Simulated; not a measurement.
# As4Th2, a composed functional: a self-consistent calculation at fixed positions

Program: an electronic-structure code (development build), plane waves with its own PAW datasets. The cell is strained, with displaced atoms. It was generated, and needn't be a real material.

## Input

Lengths are in Å, energies in eV and positions fractional. Keys for the starting density, mixing and convergence are left out.

```yaml
crystal:
  lattice:
    - [4.020681, 0.007425, -0.0413]
    - [0.007425, 4.248941, -0.02366]
    - [-0.086673, -0.049653, 8.286526]
  atoms:
    - { symbol: As, position: [0.075748, 0.003199, 0.991041] }
    - { symbol: As, position: [0.557782, 0.458267, 0.029147] }
    - { symbol: As, position: [0.45973, 0.999696, 0.679134] }
    - { symbol: As, position: [0.907557, 0.528836, 0.340358] }
    - { symbol: Th, position: [0.437638, 0.054008, 0.254115] }
    - { symbol: Th, position: [0.974231, 0.498615, 0.735056] }
kpoints:
  mp_grid: { grid: [3, 3, 1], shift: [0, 0, 0] }
magnetization:
  spin_polarized: false
scf:
  occupations: { method: methfessel_paxton, width: 0.2165 }
hamiltonian:
  pseudopotentials: { kind: paw }
  xc:
    exchange: pbe
    correlation: pbe
    exx: { coeff: 0.387, omega: 0.287 }
basis:
  ecutwfc: 420
```

## Result

The hybrid ran on the mesh above. Its free energy and density were then corrected to a 5×4×2 mesh, by adding the change that a PBE run showed between the two meshes.

- Free energy: -45911.1744 eV per cell, -7651.8624 eV per atom (its zero depends on the PAW datasets)
- Valence electrons: 84
- k-points at the start of the run: 5
- Spin: not polarised

Electrons near each atom are the smooth valence density's integral over a sphere (radii in Å: As 1.40, Th 1.40). The spheres may overlap, only waves up to 11 Å⁻¹ are summed, and the values aren't ionic charges.

| Atom | Electrons |
|---|---|
| As 1 | 14.23 |
| As 2 | 14.19 |
| As 3 | 14.22 |
| As 4 | 14.21 |
| Th 5 | 8.68 |
| Th 6 | 8.49 |

Long-wave Fourier components of the smooth valence density, as its integral over the cell times exp(-iG·r), in electrons:

| h k l | d, Å | Re | Im |
|---|---|---|---|
| 0 0 1 | 8.285 | 13.0 | -0.99 |
| 0 1 0 | 4.249 | 0.32 | -3.41 |
| 0 0 2 | 4.142 | -2.17 | -2.24 |
| 1 0 0 | 4.020 | -1.78 | 0.98 |
| 0 1 -1 | 3.798 | 2.76 | -16.1 |
| 0 1 1 | 3.763 | 1.44 | 7.64 |
| 1 0 -1 | 3.647 | -6.96 | 1.91 |
| 1 0 1 | 3.588 | 4.82 | -8.79 |
| 0 1 -2 | 2.983 | 1.46 | 9.43 |
| 0 1 2 | 2.949 | -3.62 | -13.5 |
| 1 1 0 | 2.925 | -7.18 | -12.9 |
| 1 0 -2 | 2.915 | 7.66 | -19.7 |
| 1 -1 0 | 2.915 | -5.91 | -22.4 |
| 1 0 2 | 2.856 | -2.61 | 17.1 |

This state isn't known to be the ground state.
